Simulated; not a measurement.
# ZnSe, a composed functional: a self-consistent calculation at fixed positions

Program: an electronic-structure code (development build), plane waves with its own PAW datasets. The cell is a known structure type with other elements put in, at an estimated volume. It was generated, and needn't be a real material.

## Input

Lengths are in Å, energies in eV and positions fractional. Keys for the starting density, mixing and convergence are left out.

```yaml
crystal:
  lattice:
    - [0.0, 2.607278, 2.607278]
    - [2.607278, 0.0, 2.607278]
    - [2.607278, 2.607278, 0.0]
  atoms:
    - { symbol: Zn, position: [0.5, 0.5, 0.5] }
    - { symbol: Se, position: [0.0, 0.0, 0.0] }
kpoints:
  mp_grid: { grid: [6, 6, 6], shift: [0.0, 0.0, 0.0] }
magnetization:
  spin_polarized: false
scf:
  occupations: { method: fermi_dirac, width: 0.0791 }
  lower_state_search: "off"
hamiltonian:
  pseudopotentials: { kind: paw }
  xc: { exchange: rpw86, correlation: pbe }
basis:
  ecutwfc: 420
```

## Result

- Free energy: -8851.5473 eV per cell, -4425.7737 eV per atom (its zero depends on the PAW datasets)
- Energy extrapolated to zero smearing: -8851.5429 eV per cell
- Valence electrons: 28
- k-points at the start of the run: 16
- Spin: not polarised

Electrons near each atom are the smooth valence density's integral over a sphere (radii in Å: Zn 1.40, Se 1.40). The spheres may overlap, only waves up to 11 Å⁻¹ are summed, and the values aren't ionic charges.

| Atom | Electrons |
|---|---|
| Zn 1 | 11.23 |
| Se 2 | 15.16 |

Long-wave Fourier components of the smooth valence density, as its integral over the cell times exp(-iG·r), in electrons:

| h k l | d, Å | Re | Im |
|---|---|---|---|
| 0 0 1 | 3.011 | 2.54 | 0.00 |
| 0 1 0 | 3.011 | 2.54 | 0.00 |
| 1 0 0 | 3.011 | 2.54 | 0.00 |
| 1 1 1 | 3.011 | 2.54 | 0.00 |
| 0 1 1 | 2.607 | 17.6 | 0.00 |
| 1 0 1 | 2.607 | 17.6 | 0.00 |
| 1 1 0 | 2.607 | 17.6 | 0.00 |
| 0 1 -1 | 1.844 | 13.1 | 0.00 |
| 1 0 -1 | 1.844 | 13.1 | 0.00 |
| 1 1 2 | 1.844 | 13.1 | 0.00 |
| 1 2 1 | 1.844 | 13.1 | 0.00 |
| 1 -1 0 | 1.844 | 13.1 | 0.00 |
| 2 1 1 | 1.844 | 13.1 | 0.00 |
| 0 1 2 | 1.572 | 0.80 | 0.00 |

This state isn't known to be the ground state.
